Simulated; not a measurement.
# O2S2La2Cu2, PBE +U: a self-consistent calculation at fixed positions

Program: an electronic-structure code (development build), plane waves with its own PAW datasets. The cell is strained, with displaced atoms. It was generated, and needn't be a real material.

## Input

Lengths are in Å, energies in eV and positions fractional. Keys for the starting density, mixing and convergence are left out.

```yaml
crystal:
  lattice:
    - [3.799795, 0.036705, -0.022364]
    - [0.036705, 3.897914, 0.070486]
    - [-0.047665, 0.150231, 8.588187]
  atoms:
    - { symbol: O, position: [0.263628, 0.749858, 0.004744] }
    - { symbol: O, position: [0.750516, 0.251915, 0.987333] }
    - { symbol: S, position: [0.259814, 0.272196, 0.657068] }
    - { symbol: S, position: [0.772766, 0.738531, 0.334943] }
    - { symbol: La, position: [0.273321, 0.254622, 0.144252] }
    - { symbol: La, position: [0.736623, 0.771652, 0.856423] }
    - { symbol: Cu, position: [0.232196, 0.777328, 0.505399] }
    - { symbol: Cu, position: [0.771592, 0.222801, 0.49355] }
kpoints:
  mp_grid: { grid: [5, 5, 2], shift: [0.5, 0.5, 0.0] }
magnetization:
  spin_polarized: true
scf:
  occupations: { method: fermi_dirac }
hamiltonian:
  pseudopotentials: { kind: paw }
  xc: pbe
  hubbard:
    projectors: all-electron-ortho-atomic
    sites: [{ species: Cu, l: d, u_eff: 4.69 }]
    double_counting: amf
basis:
  ecutwfc: 420
```

## Result

- Free energy: -28700.2985 eV per cell, -3587.5373 eV per atom (its zero depends on the PAW datasets)
- Energy extrapolated to zero smearing: -28700.2985 eV per cell
- Valence electrons: 84
- k-points at the start of the run: 26
- Spin: collinear, with every site's spin moment under 0.01 μB

Electrons near each atom are the smooth valence density's integral over a sphere (radii in Å: O 0.95, S 1.32, La 1.40, Cu 1.40). The spheres may overlap, only waves up to 11 Å⁻¹ are summed, and the values aren't ionic charges.

| Atom | Electrons |
|---|---|
| O 1 | 5.80 |
| O 2 | 5.80 |
| S 3 | 5.51 |
| S 4 | 5.50 |
| La 5 | 8.41 |
| La 6 | 8.47 |
| Cu 7 | 18.81 |
| Cu 8 | 18.78 |

Long-wave Fourier components of the smooth valence density, as the integral over the cell of the density times exp(-iG·r), in electrons:

| h k l | d, Å | Re | Im |
|---|---|---|---|
| 0 0 1 | 8.584 | -18.9 | 0.01 |
| 0 0 2 | 4.292 | 36.9 | 0.59 |
| 0 1 0 | 3.896 | 5.27 | -0.01 |
| 1 0 0 | 3.799 | 2.51 | 0.00 |
| 0 1 1 | 3.596 | -7.74 | 0.62 |
| 0 1 -1 | 3.501 | -1.68 | -0.33 |
| 1 0 -1 | 3.490 | -3.32 | 0.60 |
| 1 0 1 | 3.459 | -6.83 | -0.09 |
| 0 1 2 | 2.937 | -4.04 | 0.67 |
| 1 0 -2 | 2.862 | 17.9 | -1.01 |
| 0 0 3 | 2.861 | -21.6 | 0.79 |
| 0 1 -2 | 2.834 | 13.2 | -0.89 |
| 1 0 2 | 2.828 | -11.1 | 0.45 |
| 1 1 0 | 2.747 | 25.2 | 0.64 |

This state isn't known to be the ground state.
